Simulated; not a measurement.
# TlZnLi2, PBE: a self-consistent calculation at fixed positions

Program: an electronic-structure code (development build), plane waves with its own PAW datasets. The cell is a known structure type with other elements put in, then strained and with its atoms displaced. It was generated, and needn't be a real material.

## Input

Lengths are in Å, energies in eV and positions fractional. Keys for the starting density, mixing and convergence are left out.

```yaml
crystal:
  lattice:
    - [0.02924, 3.03601, 3.071167]
    - [3.097921, 0.017753, 3.082653]
    - [3.118399, 3.067974, -0.002724]
  atoms:
    - { symbol: Tl, position: [0.500302, 0.495566, 0.541184] }
    - { symbol: Zn, position: [0.994158, 0.00437, 0.000979] }
    - { symbol: Li, position: [0.276633, 0.228734, 0.276923] }
    - { symbol: Li, position: [0.730654, 0.75198, 0.730864] }
kpoints:
  mp_grid: { grid: [5, 5, 5], shift: [0.0, 0.0, 0.5] }
magnetization:
  spin_polarized: false
scf:
  occupations: { method: fermi_dirac }
  lower_state_search: "off"
hamiltonian:
  pseudopotentials: { kind: paw }
  xc: pbe
basis:
  ecutwfc: 420
```

## Result

- Free energy: -15172.8100 eV per cell, -3793.2025 eV per atom (its zero depends on the PAW datasets)
- Energy extrapolated to zero smearing: -15172.7944 eV per cell
- Valence electrons: 31
- k-points at the start of the run: 63
- Spin: not polarised

Electrons near each atom are the smooth valence density's integral over a sphere (radii in Å: Tl 1.40, Zn 1.40, Li 1.40). The spheres may overlap, only waves up to 11 Å⁻¹ are summed, and the values aren't ionic charges.

| Atom | Electrons |
|---|---|
| Tl 1 | 11.49 |
| Zn 2 | 11.26 |
| Li 3 | 3.13 |
| Li 4 | 3.19 |

Long-wave Fourier components of the smooth valence density, as its integral over the cell times exp(-iG·r), in electrons:

| h k l | d, Å | Re | Im |
|---|---|---|---|
| 0 0 1 | 3.568 | 0.70 | 2.04 |
| 1 1 1 | 3.563 | 2.19 | 1.92 |
| 0 1 0 | 3.536 | 1.38 | -0.46 |
| 1 0 0 | 3.518 | 0.47 | 0.37 |
| 0 1 1 | 3.093 | 11.7 | -2.07 |
| 1 1 0 | 3.078 | 11.8 | 0.11 |
| 1 0 1 | 3.043 | 11.6 | -1.38 |
| 1 1 2 | 2.187 | 13.6 | -2.14 |
| 1 2 1 | 2.185 | 14.2 | -0.84 |
| 1 0 -1 | 2.179 | 14.1 | 1.41 |
| 0 1 -1 | 2.169 | 13.9 | 1.34 |
| 2 1 1 | 2.159 | 13.8 | -0.77 |
| 1 -1 0 | 2.152 | 14.0 | 0.06 |
| 1 2 2 | 1.871 | 2.27 | 1.25 |

This state isn't known to be the ground state.
